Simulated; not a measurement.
# Na8Sn, a composed functional: a self-consistent calculation at fixed positions

Program: an electronic-structure code (development build), plane waves with its own PAW datasets. The system is an isolated atom, molecule or cluster in a periodic box.

## Input

Lengths are in Å, energies in eV and positions fractional. Keys for the starting density, mixing and convergence are left out.

```yaml
crystal:
  lattice:
    - [15.669961, 0.0, 0.0]
    - [0.0, 15.550866, 0.0]
    - [0.0, 0.0, 14.873997]
  atoms:
    - { symbol: Na, position: [0.31684188, 0.525028962, 0.441645592] }
    - { symbol: Sn, position: [0.504029306, 0.500892366, 0.49758588] }
    - { symbol: Na, position: [0.450083662, 0.366850301, 0.361783837] }
    - { symbol: Na, position: [0.382946788, 0.489721123, 0.666202702] }
    - { symbol: Na, position: [0.51525701, 0.319268401, 0.578511942] }
    - { symbol: Na, position: [0.476408084, 0.680731599, 0.416881587] }
    - { symbol: Na, position: [0.610053269, 0.520957216, 0.333797298] }
    - { symbol: Na, position: [0.538107213, 0.641989639, 0.633218399] }
    - { symbol: Na, position: [0.68315812, 0.47282833, 0.554074439] }
kpoints:
  mp_grid: { grid: [1, 1, 1], shift: [0.0, 0.0, 0.0] }
magnetization:
  spin_polarized: false
scf:
  occupations: { method: fermi_dirac }
  lower_state_search: "off"
hamiltonian:
  pseudopotentials: { kind: paw }
  xc:
    exchange: { pbe: { weight: 1.0, kappa: 0.584, mu: 0.219 } }
    correlation: pbesol
basis:
  ecutwfc: 420
```

## Result

- Free energy: -17914.7460 eV per cell, -1990.5273 eV per atom (its zero depends on the PAW datasets)
- Energy extrapolated to zero smearing: -17914.5309 eV per cell
- Valence electrons: 86
- k-points at the start of the run: 1
- Spin: not polarised

Electrons near each atom are the smooth valence density's integral over a sphere (radii in Å: Na 1.40, Sn 1.40). The spheres may overlap, only waves up to 11 Å⁻¹ are summed, and the values aren't ionic charges.

| Atom | Electrons |
|---|---|
| Na 1 | 8.23 |
| Sn 2 | 12.28 |
| Na 3 | 8.24 |
| Na 4 | 8.22 |
| Na 5 | 8.23 |
| Na 6 | 8.24 |
| Na 7 | 8.25 |
| Na 8 | 8.23 |
| Na 9 | 8.24 |

Long-wave Fourier components of the smooth valence density, as its integral over the cell times exp(-iG·r), in electrons:

| h k l | d, Å | Re | Im |
|---|---|---|---|
| 1 0 0 | 15.670 | -68.8 | -1.07 |
| 0 1 0 | 15.551 | -67.6 | 0.87 |
| 0 0 1 | 14.874 | -66.2 | -0.84 |
| 1 1 0 | 11.038 | 51.5 | -0.15 |
| 1 -1 0 | 11.038 | 51.8 | 1.60 |
| 1 0 1 | 10.788 | 52.4 | 1.20 |
| 1 0 -1 | 10.788 | 52.9 | -0.27 |
| 0 1 1 | 10.749 | 52.1 | 0.35 |
| 0 1 -1 | 10.749 | 51.7 | -1.35 |
| 1 1 1 | 8.864 | -41.6 | -0.10 |
| 1 1 -1 | 8.864 | -39.3 | 0.71 |
| 1 -1 1 | 8.864 | -40.1 | -1.98 |
| 1 -1 -1 | 8.864 | -36.2 | 0.46 |
| 2 0 0 | 7.835 | 34.7 | 1.35 |

This state isn't known to be the ground state.
